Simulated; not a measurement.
# Pt4Er3Ge8, r2SCAN: a self-consistent calculation at fixed positions

Program: an electronic-structure code (development build), plane waves with its own PAW datasets. The cell is a crystal's, with a point defect. It was generated, and needn't be a real material.

## Input

Lengths are in Å, energies in eV and positions fractional. Keys for the starting density, mixing and convergence are left out.

```yaml
crystal:
  lattice:
    - [-0.113954, -0.088656, 8.381591]
    - [4.178488, 0.020723, -0.056214]
    - [2.185504, 7.935273, -4.301806]
  atoms:
    - { symbol: Pt, position: [0.427477, 0.338563, 0.312459] }
    - { symbol: Pt, position: [0.0943, 0.594036, 0.720607] }
    - { symbol: Pt, position: [0.605696, 0.599112, 0.691735] }
    - { symbol: Pt, position: [0.874749, 0.407455, 0.285602] }
    - { symbol: Er, position: [0.300023, 0.192873, 0.611939] }
    - { symbol: Ge, position: [0.601766, 0.378644, 0.174562] }
    - { symbol: Ge, position: [0.393514, 0.567892, 0.801926] }
    - { symbol: Ge, position: [0.101225, 0.420104, 0.165312] }
    - { symbol: Ge, position: [0.91978, 0.611601, 0.854047] }
    - { symbol: Er, position: [0.283257, 0.016435, 0.002738] }
    - { symbol: Er, position: [0.729709, 0.013688, 0.991032] }
    - { symbol: Ge, position: [0.635301, 0.196956, 0.596222] }
    - { symbol: Ge, position: [0.037711, 0.801453, 0.421054] }
    - { symbol: Ge, position: [0.340041, 0.793144, 0.409662] }
    - { symbol: Ge, position: [0.94545, 0.218327, 0.572386] }
kpoints:
  mp_grid: { grid: [3, 5, 3], shift: [0.0, 0.0, 0.5] }
magnetization:
  spin_polarized: false
scf:
  occupations: { method: fermi_dirac }
  lower_state_search: standard
hamiltonian:
  pseudopotentials: { kind: paw }
  xc: r2scan
basis:
  ecutwfc: 500
```

## Result

- Free energy: -120864.9871 eV per cell, -8057.6658 eV per atom (its zero depends on the PAW datasets)
- Energy extrapolated to zero smearing: -120864.4050 eV per cell
- Valence electrons: 250
- k-points at the start of the run: 23
- Spin: not polarised

Electrons near each atom are the smooth valence density's integral over a sphere (radii in Å: Pt 1.40, Er 1.40, Ge 1.40). The spheres may overlap, only waves up to 11 Å⁻¹ are summed, and the values aren't ionic charges.

| Atom | Electrons |
|---|---|
| Pt 1 | 17.45 |
| Pt 2 | 17.59 |
| Pt 3 | 17.66 |
| Pt 4 | 17.73 |
| Er 5 | 20.40 |
| Ge 6 | 13.91 |
| Ge 7 | 13.67 |
| Ge 8 | 13.09 |
| Ge 9 | 13.36 |
| Er 10 | 19.92 |
| Er 11 | 19.97 |
| Ge 12 | 13.79 |
| Ge 13 | 13.37 |
| Ge 14 | 13.32 |
| Ge 15 | 13.41 |

Long-wave Fourier components of the smooth valence density, as its integral over the cell times exp(-iG·r), in electrons:

| h k l | d, Å | Re | Im |
|---|---|---|---|
| 0 0 1 | 7.879 | -14.2 | 14.1 |
| 1 0 -1 | 7.462 | -5.11 | 16.5 |
| 1 0 0 | 7.334 | -5.00 | -15.2 |
| 1 0 -2 | 4.493 | -1.14 | -12.8 |
| 1 0 1 | 4.409 | 1.18 | 9.87 |
| 2 0 -1 | 4.189 | -42.2 | -0.56 |
| 0 1 1 | 4.047 | -9.32 | 10.3 |
| 0 1 0 | 4.028 | -24.9 | -24.2 |
| 0 0 2 | 3.939 | -9.65 | -14.9 |
| 1 -1 -1 | 3.779 | 7.57 | -3.88 |
| 2 0 -2 | 3.731 | 12.9 | -6.20 |
| 1 1 0 | 3.699 | -0.94 | 8.56 |
| 2 0 0 | 3.667 | -1.98 | 10.7 |
| 1 -1 -2 | 3.432 | -14.3 | 12.8 |

This state isn't known to be the ground state.
